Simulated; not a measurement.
# Al2HgSe4, PBE0: a self-consistent calculation at fixed positions

Program: an electronic-structure code (development build), plane waves with its own PAW datasets. The cell is strained, with displaced atoms. It was generated, and needn't be a real material.

## Input

Lengths are in Å, energies in eV and positions fractional. Keys for the starting density, mixing and convergence are left out.

```yaml
crystal:
  lattice:
    - [0.05368, 5.612649, 0.116316]
    - [5.62421, 0.05368, -0.009636]
    - [2.84801, 2.723736, -5.276567]
  atoms:
    - { symbol: Al, position: [0.754347, 0.253798, 0.493099] }
    - { symbol: Hg, position: [0.002067, 0.000103, 0.004646] }
    - { symbol: Se, position: [0.40335, 0.413529, 0.72367] }
    - { symbol: Se, position: [0.582326, 0.124274, 0.277957] }
    - { symbol: Se, position: [0.86762, 0.866856, 0.721551] }
    - { symbol: Se, position: [0.133703, 0.605061, 0.276205] }
    - { symbol: Al, position: [0.506431, 0.494357, 0.990021] }
kpoints:
  mp_grid: { grid: [2, 2, 2], shift: [0, 0, 0] }
magnetization:
  spin_polarized: false
scf:
  occupations: { method: fermi_dirac, width: 0.0486 }
hamiltonian:
  pseudopotentials: { kind: paw }
  xc: pbe0
basis:
  ecutwfc: 420
```

## Result

The hybrid ran on the mesh above. Its free energy and density were then corrected to a 4×4×4 mesh, by adding the change that a PBE run showed between the two meshes.

- Free energy: -36776.9799 eV per cell, -5253.8543 eV per atom (its zero depends on the PAW datasets)
- Valence electrons: 90
- k-points at the start of the run: 8
- Spin: not polarised

Electrons near each atom are the smooth valence density's integral over a sphere (radii in Å: Al 1.40, Hg 1.40, Se 1.40). The spheres may overlap, only waves up to 11 Å⁻¹ are summed, and the values aren't ionic charges.

| Atom | Electrons |
|---|---|
| Al 1 | 2.39 |
| Hg 2 | 18.67 |
| Se 3 | 15.24 |
| Se 4 | 15.25 |
| Se 5 | 15.24 |
| Se 6 | 15.20 |
| Al 7 | 2.44 |

Long-wave Fourier components of the smooth valence density, as its integral over the cell times exp(-iG·r), in electrons:

| h k l | d, Å | Re | Im |
|---|---|---|---|
| 0 0 1 | 5.327 | 7.37 | -0.45 |
| 1 0 0 | 5.049 | 10.3 | 0.27 |
| 0 1 1 | 4.981 | 11.1 | -0.92 |
| 0 1 0 | 4.965 | 11.3 | 0.28 |
| 1 0 1 | 4.880 | 10.1 | -1.54 |
| 1 1 1 | 4.010 | 15.8 | -0.79 |
| 1 -1 0 | 3.933 | 15.5 | -0.55 |
| 1 1 0 | 3.245 | 14.2 | 44.2 |
| 1 -1 -1 | 3.213 | 15.8 | -44.2 |
| 1 1 2 | 3.163 | 14.3 | -44.4 |
| 1 -1 1 | 3.117 | 12.3 | 43.1 |
| 1 0 -1 | 3.058 | 17.4 | -0.68 |
| 0 1 2 | 3.008 | 16.5 | -2.17 |
| 0 1 -1 | 2.997 | 15.8 | 1.55 |

This state isn't known to be the ground state.
